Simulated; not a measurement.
# O3PbTi, a composed functional: a self-consistent calculation at fixed positions

Program: an electronic-structure code (development build), plane waves with its own PAW datasets. The cell matches entry 1521255 of the Crystallography Open Database, at 1.000 times its volume per atom.

## Input

Lengths are in Å, energies in eV and positions fractional. Keys for the starting density, mixing and convergence are left out.

```yaml
crystal:
  lattice:
    - [3.9039, 0.0, 0.0]
    - [0.0, 3.9039, 0.0]
    - [0.0, 0.0, 4.1348]
  atoms:
    - { symbol: O, position: [0.5, 0.0, 0.613] }
    - { symbol: O, position: [0.0, 0.5, 0.613] }
    - { symbol: O, position: [0.5, 0.5, 0.1339] }
    - { symbol: Pb, position: [0.0, 0.0, 0.0] }
    - { symbol: Ti, position: [0.5, 0.5, 0.5281], spin: 1.0 }
kpoints:
  mp_grid: { grid: [3, 3, 3], shift: [0, 0, 0] }
magnetization:
  spin_polarized: true
scf:
  occupations: { method: fermi_dirac }
hamiltonian:
  pseudopotentials: { kind: paw }
  xc:
    exchange: pbe
    correlation: pbe
    exx: { coeff: 0.391, omega: 0.219 }
basis:
  ecutwfc: 420
```

## Result

The hybrid ran on the mesh above. Its free energy and density were then corrected to a 5×5×4 mesh, by adding the change that a PBE run showed between the two meshes.

- Free energy: -16116.3370 eV per cell, -3223.2674 eV per atom (its zero depends on the PAW datasets)
- Valence electrons: 44
- k-points at the start of the run: 6
- Spin: collinear, with every site's spin moment under 0.01 μB

Electrons near each atom are the smooth valence density's integral over a sphere (radii in Å: O 0.95, Pb 1.40, Ti 1.40). The spheres may overlap, only waves up to 11 Å⁻¹ are summed, and the values aren't ionic charges.

| Atom | Electrons |
|---|---|
| O 1 | 5.78 |
| O 2 | 5.78 |
| O 3 | 5.87 |
| Pb 4 | 11.78 |
| Ti 5 | 12.42 |

Long-wave Fourier components of the smooth valence density, as its integral over the cell times exp(-iG·r), in electrons:

| h k l | d, Å | Re | Im |
|---|---|---|---|
| 0 0 1 | 4.135 | -3.49 | 4.41 |
| 0 1 0 | 3.904 | -4.29 | 0.00 |
| 1 0 0 | 3.904 | -4.29 | 0.00 |
| 0 1 1 | 2.839 | 10.8 | 2.06 |
| 0 1 -1 | 2.839 | 10.8 | -2.06 |
| 1 0 1 | 2.839 | 10.8 | 2.06 |
| 1 0 -1 | 2.839 | 10.8 | -2.06 |
| 1 1 0 | 2.760 | 9.13 | 0.00 |
| 1 -1 0 | 2.760 | 9.13 | 0.00 |
| 1 1 1 | 2.296 | 7.84 | -6.55 |
| 1 1 -1 | 2.296 | 7.84 | 6.55 |
| 1 -1 1 | 2.296 | 7.84 | -6.55 |
| 1 -1 -1 | 2.296 | 7.84 | 6.55 |
| 0 0 2 | 2.067 | 9.71 | -11.3 |

This state isn't known to be the ground state.
